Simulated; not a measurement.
# LuBi2O4Br, a composed functional: a self-consistent calculation at fixed positions

Program: an electronic-structure code (development build), plane waves with its own PAW datasets. The cell is strained, with displaced atoms. It was generated, and needn't be a real material.

## Input

Lengths are in Å, energies in eV and positions fractional. Keys for the starting density, mixing and convergence are left out.

```yaml
crystal:
  lattice:
    - [3.737907, 0.003152, -0.001668]
    - [0.003152, 3.736457, -0.000455]
    - [-0.003961, -0.00108, 8.907305]
  atoms:
    - { symbol: Lu, position: [0.974121, 0.017149, 0.987119] }
    - { symbol: Bi, position: [0.495474, 0.540451, 0.741228] }
    - { symbol: Bi, position: [0.440412, 0.511003, 0.27096] }
    - { symbol: O, position: [0.480509, 0.969633, 0.852254] }
    - { symbol: O, position: [0.996309, 0.500071, 0.853675] }
    - { symbol: O, position: [0.522165, 0.957292, 0.146525] }
    - { symbol: O, position: [0.002541, 0.466626, 0.125009] }
    - { symbol: Br, position: [0.933225, 0.96983, 0.508916] }
kpoints:
  mp_grid: { grid: [5, 5, 2], shift: [0.5, 0.5, 0.5] }
magnetization:
  spin_polarized: false
scf:
  occupations: { method: gaussian, width: 0.0583 }
  lower_state_search: "off"
hamiltonian:
  pseudopotentials: { kind: paw }
  xc: { exchange: { b88: 0.62, pbe: 0.38 }, correlation: lyp }
basis:
  ecutwfc: 420
```

## Result

- Free energy: -44628.5181 eV per cell, -5578.5648 eV per atom (its zero depends on the PAW datasets)
- Energy extrapolated to zero smearing: -44628.5181 eV per cell
- Valence electrons: 86
- k-points at the start of the run: 25
- Spin: not polarised

Electrons near each atom are the smooth valence density's integral over a sphere (radii in Å: Lu 1.40, Bi 1.40, O 0.95, Br 1.40). The spheres may overlap, only waves up to 11 Å⁻¹ are summed, and the values aren't ionic charges.

| Atom | Electrons |
|---|---|
| Lu 1 | 23.32 |
| Bi 2 | 13.22 |
| Bi 3 | 12.90 |
| O 4 | 5.92 |
| O 5 | 5.87 |
| O 6 | 5.79 |
| O 7 | 5.79 |
| Br 8 | 6.15 |

Long-wave Fourier components of the smooth valence density, as its integral over the cell times exp(-iG·r), in electrons:

| h k l | d, Å | Re | Im |
|---|---|---|---|
| 0 0 1 | 8.907 | 29.4 | 2.89 |
| 0 0 2 | 4.454 | -0.31 | 4.08 |
| 1 0 0 | 3.738 | 4.37 | 1.13 |
| 0 1 0 | 3.736 | 4.18 | 2.93 |
| 1 0 -1 | 3.448 | 19.7 | 0.63 |
| 0 1 -1 | 3.446 | 17.9 | -3.63 |
| 1 0 1 | 3.446 | 14.9 | 3.42 |
| 0 1 1 | 3.445 | 14.1 | -0.76 |
| 0 0 3 | 2.969 | 2.38 | 2.46 |
| 1 0 -2 | 2.864 | 32.9 | 5.25 |
| 0 1 -2 | 2.863 | 32.5 | -5.48 |
| 0 1 2 | 2.862 | 32.1 | -2.65 |
| 1 0 2 | 2.862 | 35.5 | 7.80 |
| 1 1 0 | 2.645 | 14.5 | -0.01 |

This state isn't known to be the ground state.
